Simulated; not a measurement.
# BiKH6Cs2, r2SCAN: a self-consistent calculation at fixed positions

Program: an electronic-structure code (development build), plane waves with its own PAW datasets. The cell is a known structure type with other elements put in, then strained and with its atoms displaced. It was generated, and needn't be a real material.

## Input

Lengths are in Å, energies in eV and positions fractional. Keys for the starting density, mixing and convergence are left out.

```yaml
crystal:
  lattice:
    - [0.079283, 4.622313, 4.732286]
    - [4.480548, 0.17842, 4.633149]
    - [4.474887, 4.517514, 0.184082]
  atoms:
    - { symbol: Bi, position: [0.002413, 0.993122, 0.011253] }
    - { symbol: K, position: [0.495849, 0.49188, 0.503641] }
    - { symbol: H, position: [0.758254, 0.235628, 0.241279] }
    - { symbol: H, position: [0.232322, 0.752638, 0.246048] }
    - { symbol: H, position: [0.237956, 0.763377, 0.75364] }
    - { symbol: H, position: [0.764718, 0.237176, 0.770451] }
    - { symbol: H, position: [0.232998, 0.236864, 0.752604] }
    - { symbol: H, position: [0.756993, 0.776636, 0.23683] }
    - { symbol: Cs, position: [0.264658, 0.238014, 0.24644] }
    - { symbol: Cs, position: [0.746096, 0.749359, 0.747526] }
kpoints:
  mp_grid: { grid: [4, 4, 4], shift: [0.0, 0.5, 0.0] }
magnetization:
  spin_polarized: false
scf:
  occupations: { method: fermi_dirac }
  lower_state_search: "off"
hamiltonian:
  pseudopotentials: { kind: paw }
  xc: r2scan
basis:
  ecutwfc: 500
```

## Result

- Free energy: -25420.7188 eV per cell, -2542.0719 eV per atom (its zero depends on the PAW datasets)
- Energy extrapolated to zero smearing: -25420.7187 eV per cell
- Valence electrons: 48
- k-points at the start of the run: 32
- Spin: not polarised

Electrons near each atom are the smooth valence density's integral over a sphere (radii in Å: Bi 1.40, K 1.40, H 0.66, Cs 1.40). The spheres may overlap, only waves up to 11 Å⁻¹ are summed, and the values aren't ionic charges.

| Atom | Electrons |
|---|---|
| Bi 1 | 12.79 |
| K 2 | 7.95 |
| H 3 | 0.65 |
| H 4 | 0.65 |
| H 5 | 0.64 |
| H 6 | 0.64 |
| H 7 | 0.64 |
| H 8 | 0.64 |
| Cs 9 | 6.70 |
| Cs 10 | 6.70 |

Long-wave Fourier components of the smooth valence density, as its integral over the cell times exp(-iG·r), in electrons:

| h k l | d, Å | Re | Im |
|---|---|---|---|
| 1 1 1 | 5.365 | 5.55 | -0.85 |
| 1 0 0 | 5.241 | 4.35 | -0.34 |
| 0 1 0 | 5.093 | 5.43 | 0.14 |
| 0 0 1 | 5.086 | 4.83 | -0.61 |
| 1 1 0 | 4.583 | 8.93 | 0.89 |
| 1 0 1 | 4.474 | 8.91 | -0.48 |
| 0 1 1 | 4.437 | 8.93 | -0.81 |
| 2 1 1 | 3.306 | 19.6 | -0.14 |
| 1 2 1 | 3.217 | 19.0 | 1.01 |
| 1 1 2 | 3.175 | 18.6 | -0.36 |
| 1 0 -1 | 3.160 | 18.5 | 0.48 |
| 1 -1 0 | 3.126 | 18.2 | -0.94 |
| 0 1 -1 | 3.106 | 18.1 | 1.40 |
| 2 2 1 | 2.817 | 2.30 | -0.73 |

This state isn't known to be the ground state.
